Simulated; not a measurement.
# Cu2Si2Sr, a composed functional: a self-consistent calculation at fixed positions

Program: an electronic-structure code (development build), plane waves with its own PAW datasets. The cell matches entry 7222656 of the Crystallography Open Database, at 1.013 times its volume per atom.

## Input

Lengths are in Å, energies in eV and positions fractional. Keys for the starting density, mixing and convergence are left out.

```yaml
crystal:
  lattice:
    - [0.0, 4.218522, 0.0]
    - [4.218522, 0.0, 0.0]
    - [2.109261, 2.109261, -5.02205]
  atoms:
    - { symbol: Cu, position: [0.75, 0.25, 0.5], spin: 1.0 }
    - { symbol: Cu, position: [0.25, 0.75, 0.5], spin: 1.0 }
    - { symbol: Si, position: [0.379, 0.379, 0.242], spin: 0.0 }
    - { symbol: Si, position: [0.621, 0.621, 0.758], spin: 0.0 }
    - { symbol: Sr, position: [0.0, 0.0, 0.0], spin: 0.0 }
kpoints:
  mp_grid: { grid: [3, 3, 2], shift: [0, 0, 0] }
magnetization:
  spin_polarized: true
scf:
  occupations: { method: fermi_dirac, width: 0.014 }
hamiltonian:
  pseudopotentials: { kind: paw }
  xc: { preset: r2scan0, exx: 0.227 }
basis:
  ecutwfc: 500
```

## Result

The hybrid ran on the mesh above. Its free energy and density were then corrected to a 5×5×4 mesh, by adding the change that an r2SCAN run showed between the two meshes.

- Free energy: -18092.8910 eV per cell, -3618.5782 eV per atom (its zero depends on the PAW datasets)
- Valence electrons: 56
- k-points at the start of the run: 8
- Spin: collinear
- Total spin moment of the cell: about 0.0 μB

Electrons near each atom are the smooth valence density's integral over a sphere (radii in Å: Cu 1.40, Si 1.40, Sr 1.40). The spheres may overlap, only waves up to 11 Å⁻¹ are summed, and the values aren't ionic charges. The spin moments are the program's own, from other spheres that don't overlap.

| Atom | Electrons | Spin moment, μB |
|---|---|---|
| Cu 1 | 18.66 | 0.01 |
| Cu 2 | 18.66 | 0.01 |
| Si 3 | 3.47 | 0.01 |
| Si 4 | 3.47 | 0.01 |
| Sr 5 | 8.11 | 0.01 |

Long-wave Fourier components of the smooth valence density, as its integral over the cell times exp(-iG·r), in electrons:

| h k l | d, Å | Re | Im |
|---|---|---|---|
| 0 0 1 | 5.022 | -26.8 | 0.00 |
| 0 1 0 | 3.889 | 3.28 | 0.00 |
| 0 1 1 | 3.889 | 3.27 | 0.00 |
| 1 0 0 | 3.889 | 3.28 | 0.00 |
| 1 0 1 | 3.889 | 3.27 | 0.00 |
| 1 1 1 | 2.983 | -22.6 | 0.00 |
| 1 -1 0 | 2.983 | -22.6 | 0.00 |
| 0 1 2 | 2.623 | 4.68 | 0.00 |
| 0 1 -1 | 2.623 | 4.68 | 0.00 |
| 1 0 2 | 2.623 | 4.68 | 0.00 |
| 1 0 -1 | 2.623 | 4.68 | 0.00 |
| 1 1 0 | 2.565 | 30.8 | 0.00 |
| 1 1 2 | 2.565 | 30.8 | 0.00 |
| 1 -1 1 | 2.565 | 30.8 | 0.00 |

This state isn't known to be the ground state.
